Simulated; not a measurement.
# Pt2Ba2H2, r2SCAN: a self-consistent calculation at fixed positions

Program: an electronic-structure code (development build), plane waves with its own PAW datasets. The cell is a known structure type with other elements put in, at an estimated volume. It was generated, and needn't be a real material.

## Input

Lengths are in Å, energies in eV and positions fractional. Keys for the starting density, mixing and convergence are left out.

```yaml
crystal:
  lattice:
    - [4.144318, 0.0, 0.0]
    - [0.0, 4.144318, 0.0]
    - [0.0, 0.0, 6.757836]
  atoms:
    - { symbol: Pt, position: [0.25, 0.25, 0.6556] }
    - { symbol: Pt, position: [0.75, 0.75, 0.3444] }
    - { symbol: Ba, position: [0.25, 0.25, 0.196] }
    - { symbol: Ba, position: [0.75, 0.75, 0.804] }
    - { symbol: H, position: [0.75, 0.25, 0.0] }
    - { symbol: H, position: [0.25, 0.75, 0.0] }
kpoints:
  mp_grid: { grid: [4, 4, 3], shift: [0.0, 0.0, 0.5] }
magnetization:
  spin_polarized: false
scf:
  occupations: { method: gaussian, width: 0.093 }
  lower_state_search: "off"
hamiltonian:
  pseudopotentials: { kind: paw }
  xc: r2scan
basis:
  ecutwfc: 500
```

## Result

- Free energy: -37033.9525 eV per cell, -6172.3254 eV per atom (its zero depends on the PAW datasets)
- Energy extrapolated to zero smearing: -37033.9368 eV per cell
- Valence electrons: 58
- k-points at the start of the run: 12
- Spin: not polarised

Electrons near each atom are the smooth valence density's integral over a sphere (radii in Å: Pt 1.40, Ba 1.40, H 0.66). The spheres may overlap, only waves up to 11 Å⁻¹ are summed, and the values aren't ionic charges.

| Atom | Electrons |
|---|---|
| Pt 1 | 16.88 |
| Pt 2 | 16.88 |
| Ba 3 | 7.49 |
| Ba 4 | 7.49 |
| H 5 | 0.66 |
| H 6 | 0.66 |

Long-wave Fourier components of the smooth valence density, as its integral over the cell times exp(-iG·r), in electrons:

| h k l | d, Å | Re | Im |
|---|---|---|---|
| 0 0 1 | 6.758 | -11.0 | 0.00 |
| 0 1 1 | 3.533 | 12.3 | 0.00 |
| 0 1 -1 | 3.533 | -12.3 | 0.00 |
| 1 0 1 | 3.533 | 12.3 | 0.00 |
| 1 0 -1 | 3.533 | -12.3 | 0.00 |
| 0 0 2 | 3.379 | -14.0 | 0.00 |
| 1 1 0 | 2.930 | -26.4 | 0.00 |
| 1 -1 0 | 2.930 | 26.4 | 0.00 |
| 1 1 1 | 2.689 | 10.6 | 0.00 |
| 1 1 -1 | 2.689 | 10.6 | 0.00 |
| 1 -1 1 | 2.689 | -10.6 | 0.00 |
| 1 -1 -1 | 2.689 | -10.6 | 0.00 |
| 0 1 2 | 2.619 | -20.8 | 0.00 |
| 0 1 -2 | 2.619 | 20.8 | 0.00 |

This state isn't known to be the ground state.
